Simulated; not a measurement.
# CNH3, PBE: a self-consistent calculation at fixed positions

Program: an electronic-structure code (development build), plane waves with its own PAW datasets. The system is an isolated atom, molecule or cluster in a periodic box.

## Input

Lengths are in Å, energies in eV and positions fractional. Keys for the starting density, mixing and convergence are left out.

```yaml
crystal:
  lattice:
    - [11.014403, 0.0, 0.0]
    - [0.0, 10.326832, 0.0]
    - [0.0, 0.0, 10.799496]
  atoms:
    - { symbol: C, position: [0.545860704, 0.51061651, 0.49551276] }
    - { symbol: "N", position: [0.453456781, 0.432860639, 0.507996908] }
    - { symbol: H, position: [0.57235382, 0.568986062, 0.574246182] }
    - { symbol: H, position: [0.595891975, 0.5170214, 0.412149645] }
    - { symbol: H, position: [0.404108025, 0.431013938, 0.587850355] }
kpoints:
  mp_grid: { grid: [1, 1, 1], shift: [0.0, 0.0, 0.0] }
magnetization:
  spin_polarized: false
scf:
  occupations: { method: cold, width: 0.1835 }
  lower_state_search: "off"
hamiltonian:
  pseudopotentials: { kind: paw }
  xc: pbe
basis:
  ecutwfc: 420
```

## Result

- Free energy: -682.0301 eV per cell, -136.4060 eV per atom (its zero depends on the PAW datasets)
- Energy extrapolated to zero smearing: -682.0301 eV per cell
- Valence electrons: 12
- k-points at the start of the run: 1
- Spin: not polarised

Electrons near each atom are the smooth valence density's integral over a sphere (radii in Å: C 1.06, N 1.02, H 0.66). The spheres may overlap, only waves up to 11 Å⁻¹ are summed, and the values aren't ionic charges.

| Atom | Electrons |
|---|---|
| C 1 | 4.70 |
| N 2 | 5.30 |
| H 3 | 0.89 |
| H 4 | 0.91 |
| H 5 | 0.95 |

Long-wave Fourier components of the smooth valence density, as its integral over the cell times exp(-iG·r), in electrons:

| h k l | d, Å | Re | Im |
|---|---|---|---|
| 1 0 0 | 11.014 | -10.8 | 0.03 |
| 0 0 1 | 10.800 | -11.2 | 0.45 |
| 0 1 0 | 10.327 | -10.8 | -1.74 |
| 1 0 1 | 7.711 | 10.5 | -0.39 |
| 1 0 -1 | 7.711 | 9.75 | 0.43 |
| 1 1 0 | 7.534 | 8.70 | 1.45 |
| 1 -1 0 | 7.534 | 10.8 | -1.76 |
| 0 1 1 | 7.464 | 10.2 | 1.32 |
| 0 1 -1 | 7.464 | 10.0 | 2.04 |
| 1 1 1 | 6.179 | -8.60 | -1.25 |
| 1 1 -1 | 6.179 | -7.73 | -1.64 |
| 1 -1 1 | 6.179 | -10.4 | 2.12 |
| 1 -1 -1 | 6.179 | -9.88 | 1.18 |
| 2 0 0 | 5.507 | 7.74 | 0.03 |

This state isn't known to be the ground state.
